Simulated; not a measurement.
# Au16Be16, PBE: a self-consistent calculation at fixed positions

Program: an electronic-structure code (development build), plane waves with its own PAW datasets. The cell is a crystal's, with a point defect. It was generated, and needn't be a real material.

## Input

Lengths are in Å, energies in eV and positions fractional. Keys for the starting density, mixing and convergence are left out.

```yaml
crystal:
  lattice:
    - [9.559317, 0.182587, 0.349077]
    - [0.182587, 9.522553, -0.001796]
    - [0.174538, -0.000898, 4.469063]
  atoms:
    - { symbol: Au, position: [0.080464, 0.06633, 0.148118] }
    - { symbol: Au, position: [0.077045, 0.575195, 0.145357] }
    - { symbol: Au, position: [0.573664, 0.077012, 0.155766] }
    - { symbol: Au, position: [0.574671, 0.572211, 0.15152] }
    - { symbol: Au, position: [0.167167, 0.425142, 0.6673] }
    - { symbol: Au, position: [0.1784, 0.924419, 0.639764] }
    - { symbol: Au, position: [0.663343, 0.436116, 0.665676] }
    - { symbol: Au, position: [0.67566, 0.929309, 0.667777] }
    - { symbol: Be, position: [0.320542, 0.161772, 0.839456] }
    - { symbol: Au, position: [0.327184, 0.678095, 0.866523] }
    - { symbol: Au, position: [0.812436, 0.165941, 0.850851] }
    - { symbol: Au, position: [0.827307, 0.676347, 0.873527] }
    - { symbol: Au, position: [0.419534, 0.321012, 0.366122] }
    - { symbol: Au, position: [0.42584, 0.820958, 0.326708] }
    - { symbol: Au, position: [0.929434, 0.331125, 0.347416] }
    - { symbol: Au, position: [0.923156, 0.822135, 0.358384] }
    - { symbol: Be, position: [0.430501, 0.4122, 0.832175] }
    - { symbol: Be, position: [0.426251, 0.925204, 0.854602] }
    - { symbol: Be, position: [0.931033, 0.41158, 0.848038] }
    - { symbol: Au, position: [0.920124, 0.924228, 0.830342] }
    - { symbol: Be, position: [0.336361, 0.080086, 0.350911] }
    - { symbol: Be, position: [0.328442, 0.589199, 0.355912] }
    - { symbol: Be, position: [0.825361, 0.085267, 0.347433] }
    - { symbol: Be, position: [0.827286, 0.583028, 0.362438] }
    - { symbol: Be, position: [0.177527, 0.333749, 0.153858] }
    - { symbol: Be, position: [0.167031, 0.832353, 0.167545] }
    - { symbol: Be, position: [0.669893, 0.340118, 0.153048] }
    - { symbol: Be, position: [0.663106, 0.831666, 0.154166] }
    - { symbol: Be, position: [0.078597, 0.170493, 0.640049] }
    - { symbol: Be, position: [0.077587, 0.672067, 0.644845] }
    - { symbol: Be, position: [0.571904, 0.161114, 0.655455] }
    - { symbol: Be, position: [0.566441, 0.669038, 0.67182] }
kpoints:
  mp_grid: { grid: [2, 2, 4], shift: [0.0, 0.0, 0.5] }
magnetization:
  spin_polarized: false
scf:
  occupations: { method: fermi_dirac, width: 0.0404 }
  lower_state_search: "off"
hamiltonian:
  pseudopotentials: { kind: paw }
  xc: pbe
basis:
  ecutwfc: 420
```

## Result

- Free energy: -211870.8100 eV per cell, -6620.9628 eV per atom (its zero depends on the PAW datasets)
- Energy extrapolated to zero smearing: -211870.7894 eV per cell
- Valence electrons: 336
- k-points at the start of the run: 8
- Spin: not polarised

Electrons near each atom are the smooth valence density's integral over a sphere (radii in Å: Au 1.40, Be 1.31). The spheres may overlap, only waves up to 11 Å⁻¹ are summed, and the values aren't ionic charges.

| Atom | Electrons |
|---|---|
| Au 1 | 18.13 |
| Au 2 | 18.13 |
| Au 3 | 18.15 |
| Au 4 | 18.17 |
| Au 5 | 18.12 |
| Au 6 | 18.19 |
| Au 7 | 18.15 |
| Au 8 | 18.24 |
| Be 9 | 1.70 |
| Au 10 | 18.13 |
| Au 11 | 18.19 |
| Au 12 | 18.17 |
| Au 13 | 18.05 |
| Au 14 | 18.14 |
| Au 15 | 18.06 |
| Au 16 | 18.38 |
| Be 17 | 2.04 |
| Be 18 | 2.00 |
| Be 19 | 2.05 |
| Au 20 | 18.69 |
| Be 21 | 1.97 |
| Be 22 | 2.06 |
| Be 23 | 2.07 |
| Be 24 | 2.06 |
| Be 25 | 2.01 |
| Be 26 | 2.22 |
| Be 27 | 2.07 |
| Be 28 | 2.15 |
| Be 29 | 1.93 |
| Be 30 | 2.06 |
| Be 31 | 2.07 |
| Be 32 | 2.10 |

Long-wave Fourier components of the smooth valence density, as its integral over the cell times exp(-iG·r), in electrons:

| h k l | d, Å | Re | Im |
|---|---|---|---|
| 1 0 0 | 9.533 | 19.3 | 20.7 |
| 0 1 0 | 9.517 | 7.64 | 24.3 |
| 1 1 0 | 6.868 | 22.3 | 15.0 |
| 1 -1 0 | 6.610 | 6.60 | 11.1 |
| 2 0 0 | 4.767 | 16.8 | -2.72 |
| 0 2 0 | 4.759 | 20.6 | 21.3 |
| 0 0 1 | 4.460 | 4.53 | 0.75 |
| 2 1 0 | 4.329 | -13.5 | 3.59 |
| 1 2 0 | 4.324 | 12.4 | 8.22 |
| 2 -1 0 | 4.198 | 22.2 | 10.0 |
| 1 -2 0 | 4.194 | -2.38 | -8.23 |
| 1 0 1 | 4.162 | -9.70 | 26.5 |
| 0 1 -1 | 4.042 | 12.6 | 8.11 |
| 0 1 1 | 4.034 | -10.5 | 19.2 |

This state isn't known to be the ground state.
